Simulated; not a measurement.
# Tl2Ga2Se4, a composed functional: a self-consistent calculation at fixed positions

Program: an electronic-structure code (development build), plane waves with its own PAW datasets. The cell is strained, with displaced atoms. It was generated, and needn't be a real material.

## Input

Lengths are in Å, energies in eV and positions fractional. Keys for the starting density, mixing and convergence are left out.

```yaml
crystal:
  lattice:
    - [-0.048777, -0.006786, 6.382686]
    - [3.994136, -3.951177, 3.164995]
    - [4.012275, 3.920538, -3.226208]
  atoms:
    - { symbol: Tl, position: [0.257696, 0.981441, 0.992711] }
    - { symbol: Tl, position: [0.749716, 0.993164, 0.00474] }
    - { symbol: Ga, position: [0.753012, 0.492629, 0.498459] }
    - { symbol: Ga, position: [0.245731, 0.500589, 0.482495] }
    - { symbol: Se, position: [0.651455, 0.497288, 0.801974] }
    - { symbol: Se, position: [0.156808, 0.20367, 0.512609] }
    - { symbol: Se, position: [0.356119, 0.497304, 0.180789] }
    - { symbol: Se, position: [0.8567, 0.804922, 0.515715] }
kpoints:
  mp_grid: { grid: [4, 3, 3], shift: [0.5, 0.5, 0.5] }
magnetization:
  spin_polarized: false
scf:
  occupations: { method: fermi_dirac }
  lower_state_search: "off"
hamiltonian:
  pseudopotentials: { kind: paw }
  xc: { exchange: r2scan, correlation: pbe }
basis:
  ecutwfc: 500
```

## Result

- Free energy: -52408.7621 eV per cell, -6551.0953 eV per atom (its zero depends on the PAW datasets)
- Energy extrapolated to zero smearing: -52408.7620 eV per cell
- Valence electrons: 116
- k-points at the start of the run: 18
- Spin: not polarised

Electrons near each atom are the smooth valence density's integral over a sphere (radii in Å: Tl 1.40, Ga 1.40, Se 1.40). The spheres may overlap, only waves up to 11 Å⁻¹ are summed, and the values aren't ionic charges.

| Atom | Electrons |
|---|---|
| Tl 1 | 11.14 |
| Tl 2 | 11.13 |
| Ga 3 | 12.41 |
| Ga 4 | 12.32 |
| Se 5 | 15.19 |
| Se 6 | 15.23 |
| Se 7 | 15.19 |
| Se 8 | 15.17 |

Long-wave Fourier components of the smooth valence density, as its integral over the cell times exp(-iG·r), in electrons:

| h k l | d, Å | Re | Im |
|---|---|---|---|
| 0 1 0 | 5.632 | -21.3 | 0.47 |
| 0 0 1 | 5.589 | -19.4 | 1.91 |
| 1 0 -1 | 5.028 | -2.33 | -1.86 |
| 1 1 -1 | 4.961 | 0.36 | 1.20 |
| 1 1 0 | 4.954 | 0.71 | 1.01 |
| 1 0 0 | 4.950 | -0.34 | -0.27 |
| 0 1 1 | 4.003 | 20.5 | 3.41 |
| 0 1 -1 | 3.932 | 20.7 | 0.38 |
| 2 1 -1 | 3.191 | 12.3 | -2.24 |
| 1 -1 -1 | 3.138 | -34.5 | -0.31 |
| 1 0 -2 | 3.126 | 31.8 | -0.96 |
| 1 2 0 | 3.105 | -34.4 | 1.99 |
| 1 -1 0 | 3.102 | 32.9 | -0.76 |
| 1 1 -2 | 3.093 | -34.2 | 0.85 |

This state isn't known to be the ground state.
